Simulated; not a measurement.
# Cs3Lu, a composed functional: a self-consistent calculation at fixed positions

Program: an electronic-structure code (development build), plane waves with its own PAW datasets. The cell is a known structure type with other elements put in, at an estimated volume. It was generated, and needn't be a real material.

## Input

Lengths are in Å, energies in eV and positions fractional. Keys for the starting density, mixing and convergence are left out.

```yaml
crystal:
  lattice:
    - [5.307993, 0.0, 0.0]
    - [0.0, 5.307993, 0.0]
    - [0.0, 0.0, 5.307993]
  atoms:
    - { symbol: Cs, position: [0.0, 0.5, 0.5] }
    - { symbol: Cs, position: [0.5, 0.0, 0.5] }
    - { symbol: Cs, position: [0.5, 0.5, 0.0] }
    - { symbol: Lu, position: [0.0, 0.0, 0.0] }
kpoints:
  mp_grid: { grid: [2, 2, 2], shift: [0, 0, 0] }
magnetization:
  spin_polarized: false
scf:
  occupations: { method: gaussian, width: 0.1301 }
hamiltonian:
  pseudopotentials: { kind: paw }
  xc: { exchange: pbe, correlation: pbe, exx: { coeff: 0.062 } }
basis:
  ecutwfc: 420
```

## Result

The hybrid ran on the mesh above. Its free energy and density were then corrected to a 4×4×4 mesh, by adding the change that a PBE run showed between the two meshes.

- Free energy: -31741.9209 eV per cell, -7935.4802 eV per atom (its zero depends on the PAW datasets)
- Valence electrons: 52
- k-points at the start of the run: 4
- Spin: not polarised

Electrons near each atom are the smooth valence density's integral over a sphere (radii in Å: Cs 1.40, Lu 1.40). The spheres may overlap, only waves up to 11 Å⁻¹ are summed, and the values aren't ionic charges.

| Atom | Electrons |
|---|---|
| Cs 1 | 6.76 |
| Cs 2 | 6.76 |
| Cs 3 | 6.76 |
| Lu 4 | 22.84 |

Long-wave Fourier components of the smooth valence density, as its integral over the cell times exp(-iG·r), in electrons:

| h k l | d, Å | Re | Im |
|---|---|---|---|
| 0 0 1 | 5.308 | 15.7 | 0.00 |
| 0 1 0 | 5.308 | 15.7 | 0.00 |
| 1 0 0 | 5.308 | 15.7 | 0.00 |
| 0 1 1 | 3.753 | 14.8 | 0.00 |
| 0 1 -1 | 3.753 | 14.8 | 0.00 |
| 1 0 1 | 3.753 | 14.8 | 0.00 |
| 1 0 -1 | 3.753 | 14.8 | 0.00 |
| 1 1 0 | 3.753 | 14.8 | 0.00 |
| 1 -1 0 | 3.753 | 14.8 | 0.00 |
| 1 1 1 | 3.065 | 26.4 | 0.00 |
| 1 1 -1 | 3.065 | 26.4 | 0.00 |
| 1 -1 1 | 3.065 | 26.4 | 0.00 |
| 1 -1 -1 | 3.065 | 26.4 | 0.00 |
| 0 0 2 | 2.654 | 22.5 | 0.00 |

This state isn't known to be the ground state.
